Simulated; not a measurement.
# SeRb2Cl6, r2SCAN: a self-consistent calculation at fixed positions

Program: an electronic-structure code (development build), plane waves with its own PAW datasets. The cell is disordered. It was generated, and needn't be a real material.

## Input

Lengths are in Å, energies in eV and positions fractional. Keys for the starting density, mixing and convergence are left out.

```yaml
crystal:
  lattice:
    - [6.231098, 0.54616, 0.55078]
    - [0.45269, 6.477722, 0.911435]
    - [-0.231431, -0.091136, 6.597438]
  atoms:
    - { symbol: Se, position: [0.329807, 0.889271, 0.225043] }
    - { symbol: Rb, position: [0.860663, 0.666504, 0.350179] }
    - { symbol: Rb, position: [0.420649, 0.266898, 0.537857] }
    - { symbol: Cl, position: [0.047709, 0.928919, 0.918827] }
    - { symbol: Cl, position: [0.950205, 0.128922, 0.464683] }
    - { symbol: Cl, position: [0.679011, 0.844308, 0.823389] }
    - { symbol: Cl, position: [0.010234, 0.488219, 0.868471] }
    - { symbol: Cl, position: [0.301359, 0.769935, 0.6351] }
    - { symbol: Cl, position: [0.556707, 0.507744, 0.00667] }
kpoints:
  mp_grid: { grid: [3, 3, 3], shift: [0.5, 0.5, 0.5] }
magnetization:
  spin_polarized: false
scf:
  occupations: { method: fermi_dirac }
  lower_state_search: "off"
hamiltonian:
  pseudopotentials: { kind: paw }
  xc: r2scan
basis:
  ecutwfc: 500
```

## Result

- Free energy: -18539.5246 eV per cell, -2059.9472 eV per atom (its zero depends on the PAW datasets)
- Energy extrapolated to zero smearing: -18539.3672 eV per cell
- Valence electrons: 76
- k-points at the start of the run: 14
- Spin: not polarised

Electrons near each atom are the smooth valence density's integral over a sphere (radii in Å: Se 1.40, Rb 1.40, Cl 1.28). The spheres may overlap, only waves up to 11 Å⁻¹ are summed, and the values aren't ionic charges.

| Atom | Electrons |
|---|---|
| Se 1 | 14.51 |
| Rb 2 | 7.45 |
| Rb 3 | 7.45 |
| Cl 4 | 6.01 |
| Cl 5 | 6.13 |
| Cl 6 | 6.03 |
| Cl 7 | 6.05 |
| Cl 8 | 6.05 |
| Cl 9 | 6.03 |

Long-wave Fourier components of the smooth valence density, as the integral over the cell of the density times exp(-iG·r), in electrons:

| h k l | d, Å | Re | Im |
|---|---|---|---|
| 0 0 1 | 6.549 | -0.88 | -2.67 |
| 0 1 0 | 6.422 | 8.27 | 17.1 |
| 1 0 0 | 6.188 | -1.09 | -8.92 |
| 0 1 1 | 4.877 | 1.22 | 1.64 |
| 1 1 0 | 4.867 | 3.05 | -11.8 |
| 1 0 1 | 4.571 | -5.85 | 6.20 |
| 1 0 -1 | 4.428 | 6.00 | -1.70 |
| 0 1 -1 | 4.340 | -8.05 | 14.7 |
| 1 1 1 | 4.136 | -10.8 | -6.86 |
| 1 -1 0 | 4.135 | -3.50 | -9.07 |
| 1 1 -1 | 3.711 | 13.8 | -2.66 |
| 1 -1 -1 | 3.583 | 9.60 | -6.80 |
| 1 -1 1 | 3.415 | -8.81 | 6.77 |
| 0 0 2 | 3.274 | -1.75 | 6.29 |

This state isn't known to be the ground state.
